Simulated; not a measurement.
# SnSe4Cu2Zn, PBE +U: a self-consistent calculation at fixed positions

Program: an electronic-structure code (development build), plane waves with its own PAW datasets. The cell matches entry 1531983 of the Crystallography Open Database, at 0.992 times its volume per atom.

## Input

Lengths are in Å, energies in eV and positions fractional. Keys for the starting density, mixing and convergence are left out.

```yaml
crystal:
  lattice:
    - [0.0, 5.672822, 0.0]
    - [5.672822, 0.0, 0.0]
    - [2.836411, 2.836411, -5.653574]
  atoms:
    - { symbol: Sn, position: [0.5, 0.5, 0.0] }
    - { symbol: Se, position: [0.6301, 0.6301, 0.2572] }
    - { symbol: Se, position: [0.3699, 0.8873, 0.7428] }
    - { symbol: Se, position: [0.1127, 0.1127, 0.2572] }
    - { symbol: Se, position: [0.8873, 0.3699, 0.7428] }
    - { symbol: Cu, position: [0.75, 0.25, 0.5] }
    - { symbol: Cu, position: [0.25, 0.75, 0.5] }
    - { symbol: Zn, position: [0.0, 0.0, 0.0] }
kpoints:
  mp_grid: { grid: [4, 4, 3], shift: [0.0, 0.0, 0.5] }
magnetization:
  spin_polarized: true
scf:
  occupations: { method: fermi_dirac }
hamiltonian:
  pseudopotentials: { kind: paw }
  xc: pbe
  hubbard:
    projectors: all-electron-ortho-atomic
    sites:
      - { species: Cu, l: d, u_eff: 3.02 }
      - { species: Se, l: p, u_eff: 0.0 }
    v: [{ species: [Cu, Se], l: [d, p], v: 0.25, r_cut: 2.918 }]
basis:
  ecutwfc: 420
```

## Result

- Free energy: -44472.3590 eV per cell, -5559.0449 eV per atom (its zero depends on the PAW datasets)
- Energy extrapolated to zero smearing: -44472.3565 eV per cell
- Valence electrons: 128
- k-points at the start of the run: 17
- Spin: collinear, with every site's spin moment under 0.01 μB

Electrons near each atom are the smooth valence density's integral over a sphere (radii in Å: Sn 1.40, Se 1.40, Cu 1.40, Zn 1.40). The spheres may overlap, only waves up to 11 Å⁻¹ are summed, and the values aren't ionic charges.

| Atom | Electrons |
|---|---|
| Sn 1 | 12.26 |
| Se 2 | 15.14 |
| Se 3 | 15.14 |
| Se 4 | 15.14 |
| Se 5 | 15.14 |
| Cu 6 | 18.57 |
| Cu 7 | 18.57 |
| Zn 8 | 11.37 |

Long-wave Fourier components of the smooth valence density, as its integral over the cell times exp(-iG·r), in electrons:

| h k l | d, Å | Re | Im |
|---|---|---|---|
| 0 0 1 | 5.654 | -15.3 | 0.00 |
| 0 1 0 | 5.071 | 1.31 | 0.00 |
| 0 1 1 | 5.071 | 1.31 | 0.00 |
| 1 0 0 | 5.071 | 1.31 | 0.00 |
| 1 0 1 | 5.071 | 1.31 | 0.00 |
| 1 1 1 | 4.011 | -13.0 | 0.00 |
| 1 -1 0 | 4.011 | -13.0 | 0.00 |
| 1 1 0 | 3.272 | 47.8 | -45.7 |
| 1 1 2 | 3.272 | 47.8 | 45.7 |
| 1 -1 1 | 3.272 | 47.8 | -45.7 |
| 1 -1 -1 | 3.272 | 47.8 | 45.7 |
| 0 1 2 | 3.139 | -1.56 | 0.00 |
| 0 1 -1 | 3.139 | -1.56 | 0.00 |
| 1 0 2 | 3.139 | -1.56 | 0.00 |

This state isn't known to be the ground state.
